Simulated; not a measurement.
# Hg2Ca6H4, BLYP: a self-consistent calculation at fixed positions

Program: an electronic-structure code (development build), plane waves with its own PAW datasets. The cell is a known structure type with other elements put in, at an estimated volume. It was generated, and needn't be a real material.

## Input

Lengths are in Å, energies in eV and positions fractional. Keys for the starting density, mixing and convergence are left out.

```yaml
crystal:
  lattice:
    - [4.442851, 5.702082, 0.0]
    - [4.442851, -5.702082, 0.0]
    - [0.0, 0.0, -5.224937]
  atoms:
    - { symbol: Hg, position: [0.69275, 0.30725, 0.75] }
    - { symbol: Hg, position: [0.30725, 0.69275, 0.25] }
    - { symbol: Ca, position: [0.1099, 0.8901, 0.75] }
    - { symbol: Ca, position: [0.8901, 0.1099, 0.25] }
    - { symbol: Ca, position: [0.591, 0.8142, 0.75] }
    - { symbol: Ca, position: [0.409, 0.1858, 0.25] }
    - { symbol: Ca, position: [0.8142, 0.591, 0.25] }
    - { symbol: Ca, position: [0.1858, 0.409, 0.75] }
    - { symbol: H, position: [0.149, 0.149, 0.0] }
    - { symbol: H, position: [0.851, 0.851, 0.5] }
    - { symbol: H, position: [0.851, 0.851, 0.0] }
    - { symbol: H, position: [0.149, 0.149, 0.5] }
kpoints:
  mp_grid: { grid: [3, 3, 4], shift: [0.0, 0.0, 0.0] }
magnetization:
  spin_polarized: false
scf:
  occupations: { method: fermi_dirac, width: 0.1166 }
  lower_state_search: "off"
hamiltonian:
  pseudopotentials: { kind: paw }
  xc: blyp
basis:
  ecutwfc: 420
```

## Result

- Free energy: -38687.6737 eV per cell, -3223.9728 eV per atom (its zero depends on the PAW datasets)
- Energy extrapolated to zero smearing: -38687.5258 eV per cell
- Valence electrons: 104
- k-points at the start of the run: 12
- Spin: not polarised

Electrons near each atom are the smooth valence density's integral over a sphere (radii in Å: Hg 1.40, Ca 1.40, H 0.66). The spheres may overlap, only waves up to 11 Å⁻¹ are summed, and the values aren't ionic charges.

| Atom | Electrons |
|---|---|
| Hg 1 | 18.60 |
| Hg 2 | 18.60 |
| Ca 3 | 8.48 |
| Ca 4 | 8.48 |
| Ca 5 | 8.43 |
| Ca 6 | 8.43 |
| Ca 7 | 8.43 |
| Ca 8 | 8.43 |
| H 9 | 0.71 |
| H 10 | 0.71 |
| H 11 | 0.71 |
| H 12 | 0.71 |

Long-wave Fourier components of the smooth valence density, as its integral over the cell times exp(-iG·r), in electrons:

| h k l | d, Å | Re | Im |
|---|---|---|---|
| 0 1 0 | 7.009 | -4.95 | 0.00 |
| 1 0 0 | 7.009 | -4.95 | 0.00 |
| 1 -1 0 | 5.702 | -13.9 | 0.00 |
| 1 1 0 | 4.443 | 21.5 | 0.00 |
| 0 1 1 | 4.189 | 14.8 | 0.00 |
| 0 1 -1 | 4.189 | -14.8 | 0.00 |
| 1 0 1 | 4.189 | -14.8 | 0.00 |
| 1 0 -1 | 4.189 | 14.8 | 0.00 |
| 1 -1 1 | 3.852 | 6.41 | 0.00 |
| 1 -1 -1 | 3.852 | -6.41 | 0.00 |
| 0 2 0 | 3.505 | -23.3 | 0.00 |
| 2 0 0 | 3.505 | -23.3 | 0.00 |
| 1 -2 0 | 3.495 | 24.6 | 0.00 |
| 2 -1 0 | 3.495 | 24.6 | 0.00 |

This state isn't known to be the ground state.
